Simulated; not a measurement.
# Li2Pd2N4, LDA +U: a self-consistent calculation at fixed positions

Program: an electronic-structure code (development build), plane waves with its own PAW datasets. The cell is a known structure type with other elements put in, at an estimated volume. It was generated, and needn't be a real material.

## Input

Lengths are in Å, energies in eV and positions fractional. Keys for the starting density, mixing and convergence are left out.

```yaml
crystal:
  lattice:
    - [0.0, 5.0274, 0.0]
    - [-1.451287, 0.8379, 4.828663]
    - [1.451287, 0.8379, 4.828663]
  atoms:
    - { symbol: Li, position: [0.25, 0.25, 0.25] }
    - { symbol: Li, position: [0.75, 0.75, 0.75] }
    - { symbol: Pd, position: [0.0, 0.0, 0.0], spin: 1.0 }
    - { symbol: Pd, position: [0.5, 0.5, 0.5], spin: -1.0 }
    - { symbol: "N", position: [0.3704, 0.8888, 0.8888] }
    - { symbol: "N", position: [0.8704, 0.3888, 0.3888] }
    - { symbol: "N", position: [0.1296, 0.6112, 0.6112] }
    - { symbol: "N", position: [0.6296, 0.1112, 0.1112] }
kpoints:
  mp_grid: { grid: [4, 6, 6], shift: [0.5, 0.5, 0.5] }
magnetization:
  spin_polarized: true
scf:
  occupations: { method: fermi_dirac, width: 0.0643 }
hamiltonian:
  pseudopotentials: { kind: paw }
  xc: lda
  hubbard:
    projectors: all-electron-ortho-atomic
    sites: [{ species: Pd, l: d, u_eff: 2.21 }]
    double_counting: amf
basis:
  ecutwfc: 420
```

## Result

- Free energy: -15584.7156 eV per cell, -1948.0894 eV per atom (its zero depends on the PAW datasets)
- Energy extrapolated to zero smearing: -15584.6771 eV per cell
- Valence electrons: 62
- k-points at the start of the run: 42
- Spin: collinear, with every site's spin moment under 0.01 μB

Electrons near each atom are the smooth valence density's integral over a sphere (radii in Å: Li 1.40, Pd 1.40, N 1.02). The spheres may overlap, only waves up to 11 Å⁻¹ are summed, and the values aren't ionic charges.

| Atom | Electrons |
|---|---|
| Li 1 | 3.45 |
| Li 2 | 3.45 |
| Pd 3 | 18.43 |
| Pd 4 | 18.43 |
| N 5 | 4.92 |
| N 6 | 4.92 |
| N 7 | 4.92 |
| N 8 | 4.92 |

Long-wave Fourier components of the smooth valence density, as its integral over the cell times exp(-iG·r), in electrons:

| h k l | d, Å | Re | Im |
|---|---|---|---|
| 0 1 1 | 4.829 | 27.8 | 0.00 |
| 1 0 1 | 2.477 | 15.3 | 0.00 |
| 1 1 0 | 2.477 | 15.3 | 0.00 |
| 2 0 0 | 2.477 | 15.3 | 0.00 |
| 0 2 2 | 2.414 | 12.0 | 0.00 |
| 1 0 -1 | 2.375 | 11.1 | 0.00 |
| 1 -1 0 | 2.375 | 11.1 | 0.00 |
| 2 1 1 | 2.375 | 11.1 | 0.00 |
| 1 1 2 | 2.065 | 26.8 | 0.00 |
| 1 2 1 | 2.065 | 26.8 | 0.00 |
| 2 -1 -1 | 2.065 | 26.8 | 0.00 |
| 1 -2 -1 | 1.899 | 8.66 | 0.00 |
| 1 -1 -2 | 1.899 | 8.66 | 0.00 |
| 2 2 2 | 1.899 | 8.66 | 0.00 |

This state isn't known to be the ground state.
